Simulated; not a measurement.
# K4O4Ge, a composed functional: a self-consistent calculation at fixed positions

Program: an electronic-structure code (development build), plane waves with its own PAW datasets. The cell is a crystal's, with a point defect. It was generated, and needn't be a real material.

## Input

Lengths are in Å, energies in eV and positions fractional. Keys for the starting density, mixing and convergence are left out.

```yaml
crystal:
  lattice:
    - [3.411668, 3.530294, 0.003703]
    - [3.483063, -3.598986, -0.018801]
    - [0.014522, -0.020826, -6.60682]
  atoms:
    - { symbol: K, position: [0.4035, 0.089546, 0.758604] }
    - { symbol: K, position: [0.079221, 0.403359, 0.252265] }
    - { symbol: K, position: [0.602461, 0.897101, 0.255265] }
    - { symbol: K, position: [0.911867, 0.590987, 0.738735] }
    - { symbol: O, position: [0.103266, 0.888859, 0.065336] }
    - { symbol: O, position: [0.40866, 0.598772, 0.553965] }
    - { symbol: O, position: [0.893376, 0.08225, 0.937312] }
    - { symbol: O, position: [0.601187, 0.416581, 0.42884] }
    - { symbol: Ge, position: [0.876437, 0.124876, 0.577649] }
kpoints:
  mp_grid: { grid: [4, 4, 3], shift: [0.0, 0.0, 0.5] }
magnetization:
  spin_polarized: false
scf:
  occupations: { method: fermi_dirac }
  lower_state_search: "off"
hamiltonian:
  pseudopotentials: { kind: paw }
  xc: { exchange: { slater: 0.64, rpbe: 0.36 }, correlation: vwn5 }
basis:
  ecutwfc: 420
```

## Result

- Free energy: -12586.7654 eV per cell, -1398.5295 eV per atom (its zero depends on the PAW datasets)
- Energy extrapolated to zero smearing: -12586.6744 eV per cell
- Valence electrons: 74
- k-points at the start of the run: 26
- Spin: not polarised

Electrons near each atom are the smooth valence density's integral over a sphere (radii in Å: K 1.40, O 0.95, Ge 1.40). The spheres may overlap, only waves up to 11 Å⁻¹ are summed, and the values aren't ionic charges.

| Atom | Electrons |
|---|---|
| K 1 | 8.01 |
| K 2 | 7.94 |
| K 3 | 7.95 |
| K 4 | 8.03 |
| O 5 | 5.48 |
| O 6 | 5.51 |
| O 7 | 5.48 |
| O 8 | 5.54 |
| Ge 9 | 12.93 |

Long-wave Fourier components of the smooth valence density, as the integral over the cell of the density times exp(-iG·r), in electrons:

| h k l | d, Å | Re | Im |
|---|---|---|---|
| 0 0 1 | 6.607 | -11.8 | 5.30 |
| 0 1 0 | 5.005 | 8.31 | -6.85 |
| 1 0 0 | 4.907 | 9.06 | 9.18 |
| 0 1 1 | 4.004 | 13.4 | 11.1 |
| 0 1 -1 | 3.975 | 5.18 | 2.14 |
| 1 0 -1 | 3.942 | 10.5 | -10.9 |
| 1 0 1 | 3.937 | 4.76 | -3.76 |
| 1 -1 0 | 3.564 | -2.37 | 10.7 |
| 1 1 0 | 3.447 | 6.61 | -0.66 |
| 0 0 2 | 3.303 | -3.07 | -7.58 |
| 1 -1 -1 | 3.145 | -8.70 | -9.07 |
| 1 -1 1 | 3.129 | 6.95 | -9.91 |
| 1 1 1 | 3.061 | -8.96 | 5.51 |
| 1 1 -1 | 3.051 | -7.48 | -2.44 |

This state isn't known to be the ground state.
